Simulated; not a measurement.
# O4Na4Cu3Ni, PBE: a self-consistent calculation at fixed positions

Program: an electronic-structure code (development build), plane waves with its own PAW datasets. The cell is a crystal's, with a point defect. It was generated, and needn't be a real material.

## Input

Lengths are in Å, energies in eV and positions fractional. Keys for the starting density, mixing and convergence are left out.

```yaml
crystal:
  lattice:
    - [-0.022097, -0.021204, 4.582269]
    - [4.333997, -4.313329, 2.290287]
    - [4.45874, 4.415975, -2.33225]
  atoms:
    - { symbol: O, position: [0.019431, 0.271678, 0.299805] }
    - { symbol: O, position: [0.303142, 0.699107, 0.271516] }
    - { symbol: O, position: [0.003895, 0.718637, 0.702257] }
    - { symbol: O, position: [0.707389, 0.27711, 0.729059] }
    - { symbol: Na, position: [0.176432, 0.322616, 0.684575] }
    - { symbol: Na, position: [0.464416, 0.347309, 0.329485] }
    - { symbol: Na, position: [0.826431, 0.694355, 0.33627] }
    - { symbol: Na, position: [0.495226, 0.647021, 0.677779] }
    - { symbol: Cu, position: [0.190205, 0.970053, 0.289772], spin: 1.0 }
    - { symbol: Cu, position: [0.143782, 0.702895, 0.979012], spin: 1.0 }
    - { symbol: Cu, position: [0.827041, 0.000223, 0.697629], spin: 1.0 }
    - { symbol: Ni, position: [0.872969, 0.301323, 0.00805], spin: 2.0 }
kpoints:
  mp_grid: { grid: [5, 3, 3], shift: [0.5, 0.5, 0.5] }
magnetization:
  spin_polarized: true
scf:
  occupations: { method: fermi_dirac }
hamiltonian:
  pseudopotentials: { kind: paw }
  xc: pbe
total_charge: 1
basis:
  ecutwfc: 420
```

## Result

- Free energy: -33937.7950 eV per cell, -2828.1496 eV per atom (its zero depends on the PAW datasets)
- Energy extrapolated to zero smearing: -33937.7133 eV per cell
- Valence electrons: 134
- k-points at the start of the run: 23
- Spin: collinear
- Total spin moment of the cell: about 1.8 μB

Electrons near each atom are the smooth valence density's integral over a sphere (radii in Å: O 0.95, Na 1.40, Cu 1.40, Ni 1.38). The spheres may overlap, only waves up to 11 Å⁻¹ are summed, and the values aren't ionic charges. The spin moments are the program's own, from other spheres that don't overlap.

| Atom | Electrons | Spin moment, μB |
|---|---|---|
| O 1 | 5.65 | 0.14 |
| O 2 | 5.80 | 0.02 |
| O 3 | 5.80 | 0.03 |
| O 4 | 5.79 | 0.14 |
| Na 5 | 8.43 | 0.00 |
| Na 6 | 8.47 | 0.00 |
| Na 7 | 8.43 | 0.00 |
| Na 8 | 8.47 | 0.00 |
| Cu 9 | 19.56 | 0.10 |
| Cu 10 | 19.35 | 0.06 |
| Cu 11 | 19.69 | 0.12 |
| Ni 12 | 18.04 | 0.99 |

Long-wave Fourier components of the smooth valence density, as its integral over the cell times exp(-iG·r), in electrons:

| h k l | d, Å | Re | Im |
|---|---|---|---|
| 0 0 1 | 6.259 | 4.15 | 1.72 |
| 0 1 0 | 6.115 | 3.89 | 4.32 |
| 0 1 1 | 4.395 | -9.59 | -1.48 |
| 0 1 -1 | 4.353 | -13.2 | 0.79 |
| 1 0 -1 | 4.079 | 43.3 | -4.64 |
| 1 1 -1 | 4.070 | 41.6 | -4.00 |
| 1 1 0 | 4.048 | 33.2 | 2.98 |
| 1 0 0 | 4.040 | 33.4 | -5.19 |
| 0 0 2 | 3.130 | -28.6 | 2.04 |
| 0 2 0 | 3.057 | -24.6 | 4.47 |
| 1 0 -2 | 3.015 | -4.77 | 2.88 |
| 1 1 -2 | 3.005 | -5.89 | 0.32 |
| 1 1 1 | 2.978 | -11.3 | -1.36 |
| 1 -1 -1 | 2.970 | -5.14 | -0.19 |

This state isn't known to be the ground state.
